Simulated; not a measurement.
# S6Sr2CuW, PBE: a self-consistent calculation at fixed positions

Program: an electronic-structure code (development build), plane waves with its own PAW datasets. The cell is a known structure type with other elements put in, then strained and with its atoms displaced. It was generated, and needn't be a real material.

## Input

Lengths are in Å, energies in eV and positions fractional. Keys for the starting density, mixing and convergence are left out.

```yaml
crystal:
  lattice:
    - [0.136992, 6.380472, 0.038459]
    - [6.272671, 0.136992, -0.001613]
    - [3.206082, 3.228921, -4.931115]
  atoms:
    - { symbol: S, position: [0.233535, 0.227944, 0.545487] }
    - { symbol: S, position: [0.774107, 0.768955, 0.450974] }
    - { symbol: Sr, position: [0.753059, 0.247696, 0.499294] }
    - { symbol: Sr, position: [0.244457, 0.738936, 0.508834] }
    - { symbol: S, position: [0.288707, 0.210272, 0.997376] }
    - { symbol: S, position: [0.211689, 0.718141, 0.999486] }
    - { symbol: S, position: [0.71849, 0.785, 0.996124] }
    - { symbol: S, position: [0.799913, 0.280648, 3.1e-05] }
    - { symbol: Cu, position: [0.507163, 0.498993, 6.3e-05] }
    - { symbol: W, position: [0.999859, 0.995359, 0.009387] }
kpoints:
  mp_grid: { grid: [4, 4, 4], shift: [0.0, 0.5, 0.5] }
magnetization:
  spin_polarized: false
scf:
  occupations: { method: fermi_dirac, width: 0.1157 }
hamiltonian:
  pseudopotentials: { kind: paw }
  xc: pbe
total_charge: 2
basis:
  ecutwfc: 420
```

## Result

- Free energy: -29536.2550 eV per cell, -2953.6255 eV per atom (its zero depends on the PAW datasets)
- Energy extrapolated to zero smearing: -29536.0818 eV per cell
- Valence electrons: 87
- k-points at the start of the run: 32
- Spin: not polarised

Electrons near each atom are the smooth valence density's integral over a sphere (radii in Å: S 1.32, Sr 1.40, Cu 1.40, W 1.40). The spheres may overlap, only waves up to 11 Å⁻¹ are summed, and the values aren't ionic charges.

| Atom | Electrons |
|---|---|
| S 1 | 5.32 |
| S 2 | 5.43 |
| Sr 3 | 7.90 |
| Sr 4 | 7.90 |
| S 5 | 5.35 |
| S 6 | 5.47 |
| S 7 | 5.33 |
| S 8 | 5.51 |
| Cu 9 | 18.62 |
| W 10 | 13.13 |

Long-wave Fourier components of the smooth valence density, as its integral over the cell times exp(-iG·r), in electrons:

| h k l | d, Å | Re | Im |
|---|---|---|---|
| 1 0 0 | 5.390 | -4.01 | 0.70 |
| 1 0 1 | 5.331 | -4.06 | 0.05 |
| 0 1 1 | 5.298 | -4.31 | -0.32 |
| 0 1 0 | 5.294 | -4.99 | 0.22 |
| 0 0 1 | 4.949 | 22.6 | -0.18 |
| 1 1 1 | 4.570 | 20.9 | -1.65 |
| 1 -1 0 | 4.376 | 20.7 | -0.90 |
| 1 1 0 | 3.371 | 26.9 | 0.15 |
| 1 1 2 | 3.344 | 26.9 | -1.77 |
| 1 -1 -1 | 3.293 | 26.8 | -0.39 |
| 1 -1 1 | 3.264 | 26.5 | -1.81 |
| 2 0 1 | 3.188 | 28.1 | -1.63 |
| 0 2 1 | 3.134 | 27.4 | 0.60 |
| 1 0 -1 | 2.945 | -9.61 | 1.15 |

This state isn't known to be the ground state.
